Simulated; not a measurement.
# Sn2Y2Hg2, PBE: a self-consistent calculation at fixed positions

Program: an electronic-structure code (development build), plane waves with its own PAW datasets. The cell is a known structure type with other elements put in, then strained and with its atoms displaced. It was generated, and needn't be a real material.

## Input

Lengths are in Å, energies in eV and positions fractional. Keys for the starting density, mixing and convergence are left out.

```yaml
crystal:
  lattice:
    - [2.410378, 4.18725, 0.017092]
    - [-2.418941, 4.192194, 0.01777]
    - [-0.001079, 0.032012, 7.7141]
  atoms:
    - { symbol: Sn, position: [0.660974, 0.683645, 0.470898] }
    - { symbol: Sn, position: [0.329015, 0.332525, 0.974638] }
    - { symbol: "Y", position: [0.996889, 0.004587, 0.249057] }
    - { symbol: "Y", position: [0.009037, 0.995629, 0.738855] }
    - { symbol: Hg, position: [0.675014, 0.640482, 0.061756] }
    - { symbol: Hg, position: [0.343056, 0.323207, 0.571486] }
kpoints:
  mp_grid: { grid: [4, 4, 3], shift: [0.0, 0.0, 0.5] }
magnetization:
  spin_polarized: false
scf:
  occupations: { method: fermi_dirac }
  lower_state_search: "off"
hamiltonian:
  pseudopotentials: { kind: paw }
  xc: pbe
basis:
  ecutwfc: 420
```

## Result

- Free energy: -47375.1894 eV per cell, -7895.8649 eV per atom (its zero depends on the PAW datasets)
- Energy extrapolated to zero smearing: -47375.1092 eV per cell
- Valence electrons: 90
- k-points at the start of the run: 26
- Spin: not polarised

Electrons near each atom are the smooth valence density's integral over a sphere (radii in Å: Sn 1.40, Y 1.40, Hg 1.40). The spheres may overlap, only waves up to 11 Å⁻¹ are summed, and the values aren't ionic charges.

| Atom | Electrons |
|---|---|
| Sn 1 | 12.32 |
| Sn 2 | 12.31 |
| Y 3 | 8.80 |
| Y 4 | 8.81 |
| Hg 5 | 18.71 |
| Hg 6 | 18.73 |

Long-wave Fourier components of the smooth valence density, as its integral over the cell times exp(-iG·r), in electrons:

| h k l | d, Å | Re | Im |
|---|---|---|---|
| 0 0 1 | 7.714 | -0.11 | 0.72 |
| 1 1 0 | 4.190 | -11.0 | -0.87 |
| 0 1 0 | 4.188 | -11.8 | -1.44 |
| 1 0 0 | 4.180 | -11.7 | 0.29 |
| 0 0 2 | 3.857 | 25.2 | -16.5 |
| 1 1 1 | 3.695 | -12.0 | -8.56 |
| 0 1 1 | 3.687 | 8.38 | 5.85 |
| 1 0 1 | 3.681 | 14.6 | 5.76 |
| 0 1 -1 | 3.674 | -16.4 | 4.59 |
| 1 0 -1 | 3.669 | -12.2 | 7.37 |
| 1 1 -1 | 3.669 | 14.1 | -6.92 |
| 1 1 2 | 2.849 | -24.1 | 3.49 |
| 0 1 2 | 2.843 | -27.2 | 6.50 |
| 1 0 2 | 2.840 | -25.4 | 6.76 |

This state isn't known to be the ground state.
